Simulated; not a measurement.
# AsI2O2, PBE0 with spin-orbit coupling: a self-consistent calculation at fixed positions

Program: an electronic-structure code (development build), plane waves with its own PAW datasets. The cell is a known structure type with other elements put in, at an estimated volume. It was generated, and needn't be a real material.

## Input

Lengths are in Å, energies in eV and positions fractional. Keys for the starting density, mixing and convergence are left out.

```yaml
crystal:
  lattice:
    - [0.0, 4.022573, 0.0]
    - [3.861357, 0.0, 0.0]
    - [1.930678, 2.011287, -8.564694]
  atoms:
    - { symbol: As, position: [0.0, 0.0, 0.0] }
    - { symbol: I, position: [0.16072, 0.16072, 0.67856] }
    - { symbol: I, position: [0.83928, 0.83928, 0.32144] }
    - { symbol: O, position: [0.5, 0.0, 0.0] }
    - { symbol: O, position: [0.0, 0.5, 0.0] }
kpoints:
  mp_grid: { grid: [3, 3, 1], shift: [0, 0, 0] }
magnetization:
  noncollinear: true
  spin_orbit: true
scf:
  occupations: { method: gaussian, width: 0.0424 }
hamiltonian:
  pseudopotentials: { kind: paw_fr }
  xc: pbe0
basis:
  ecutwfc: 420
```

## Result

The hybrid ran on the mesh above. Its free energy and density were then corrected to a 5×5×2 mesh, by adding the change that a PBE run showed between the two meshes.

- Free energy: -21014.2733 eV per cell, -4202.8547 eV per atom (its zero depends on the PAW datasets)
- Valence electrons: 61
- k-points at the start of the run: 5
- Spin: spinor wavefunctions, with every site's spin moment under 0.01 μB

Electrons near each atom are the smooth valence density's integral over a sphere (radii in Å: As 1.40, I 1.40, O 0.95). The spheres may overlap, only waves up to 11 Å⁻¹ are summed, and the values aren't ionic charges.

| Atom | Electrons |
|---|---|
| As 1 | 14.24 |
| I 2 | 14.93 |
| I 3 | 14.93 |
| O 4 | 5.56 |
| O 5 | 5.64 |

Long-wave Fourier components of the smooth valence density, as its integral over the cell times exp(-iG·r), in electrons:

| h k l | d, Å | Re | Im |
|---|---|---|---|
| 0 0 1 | 8.565 | 12.1 | 0.00 |
| 0 0 2 | 4.282 | 6.28 | 0.00 |
| 1 0 0 | 3.916 | 24.0 | 0.00 |
| 1 0 1 | 3.916 | 24.0 | 0.00 |
| 0 1 0 | 3.767 | 23.6 | 0.00 |
| 0 1 1 | 3.767 | 23.6 | 0.00 |
| 1 0 2 | 3.288 | -11.3 | 0.00 |
| 1 0 -1 | 3.288 | -11.3 | 0.00 |
| 0 1 2 | 3.199 | -11.0 | 0.00 |
| 0 1 -1 | 3.199 | -11.0 | 0.00 |
| 0 0 3 | 2.855 | 36.9 | 0.00 |
| 1 1 1 | 2.786 | 19.6 | 0.00 |
| 1 -1 0 | 2.786 | 19.6 | 0.00 |
| 1 1 0 | 2.649 | -6.82 | 0.00 |

A later search on this cell and these settings reached a lower state, so the state above isn't the ground state.
